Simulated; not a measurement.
# ScF6Zn2K, PBE0: a self-consistent calculation at fixed positions

Program: an electronic-structure code (development build), plane waves with its own PAW datasets. The cell is a known structure type with other elements put in, then strained and with its atoms displaced. It was generated, and needn't be a real material.

## Input

Lengths are in Å, energies in eV and positions fractional. Keys for the starting density, mixing and convergence are left out.

```yaml
crystal:
  lattice:
    - [-0.043444, 5.672671, -0.092819]
    - [5.830523, -0.043444, 0.0619]
    - [2.849706, 2.880342, -4.050195]
  atoms:
    - { symbol: Sc, position: [0.990954, 0.009943, 0.00734] }
    - { symbol: F, position: [0.218451, 0.222941, 0.558898] }
    - { symbol: F, position: [0.769713, 0.783246, 0.44621] }
    - { symbol: F, position: [0.244811, 0.208074, 0.0045] }
    - { symbol: F, position: [0.191219, 0.754078, 0.999622] }
    - { symbol: F, position: [0.768378, 0.800368, 0.986183] }
    - { symbol: F, position: [0.8078, 0.25153, 0.981582] }
    - { symbol: Zn, position: [0.250895, 0.74069, 0.51761] }
    - { symbol: Zn, position: [0.7381, 0.251893, 0.506412] }
    - { symbol: K, position: [0.507464, 0.500441, 0.005471] }
kpoints:
  mp_grid: { grid: [2, 2, 3], shift: [0, 0, 0] }
magnetization:
  spin_polarized: false
scf:
  occupations: { method: fermi_dirac, width: 0.0103 }
hamiltonian:
  pseudopotentials: { kind: paw }
  xc: pbe0
basis:
  ecutwfc: 420
```

## Result

The hybrid ran on the mesh above. Its free energy and density were then corrected to a 4×4×5 mesh, by adding the change that a PBE run showed between the two meshes.

- Free energy: -15165.6213 eV per cell, -1516.5621 eV per atom (its zero depends on the PAW datasets)
- Valence electrons: 86
- k-points at the start of the run: 8
- Spin: not polarised

Electrons near each atom are the smooth valence density's integral over a sphere (radii in Å: Sc 1.40, F 0.96, Zn 1.40, K 1.40). The spheres may overlap, only waves up to 11 Å⁻¹ are summed, and the values aren't ionic charges.

| Atom | Electrons |
|---|---|
| Sc 1 | 12.50 |
| F 2 | 6.83 |
| F 3 | 6.84 |
| F 4 | 6.82 |
| F 5 | 6.79 |
| F 6 | 6.83 |
| F 7 | 6.86 |
| Zn 8 | 10.54 |
| Zn 9 | 10.54 |
| K 10 | 8.26 |

Long-wave Fourier components of the smooth valence density, as its integral over the cell times exp(-iG·r), in electrons:

| h k l | d, Å | Re | Im |
|---|---|---|---|
| 0 1 0 | 4.772 | 6.95 | -0.65 |
| 1 0 1 | 4.711 | 9.55 | 0.87 |
| 0 1 1 | 4.678 | 7.28 | -0.62 |
| 1 0 0 | 4.569 | 8.20 | 0.78 |
| 1 -1 0 | 4.094 | 8.21 | 0.71 |
| 1 1 1 | 4.035 | 7.59 | 0.41 |
| 0 0 1 | 4.032 | 8.35 | 2.13 |
| 1 -1 1 | 2.929 | 17.6 | -2.07 |
| 0 2 1 | 2.914 | 18.1 | -2.36 |
| 1 1 2 | 2.864 | 17.0 | -1.34 |
| 1 1 0 | 2.840 | 17.1 | 1.02 |
| 2 0 1 | 2.835 | 18.7 | 0.35 |
| 1 -1 -1 | 2.820 | 17.7 | 1.51 |
| 1 -2 0 | 2.506 | 6.02 | 1.21 |

This state isn't known to be the ground state.
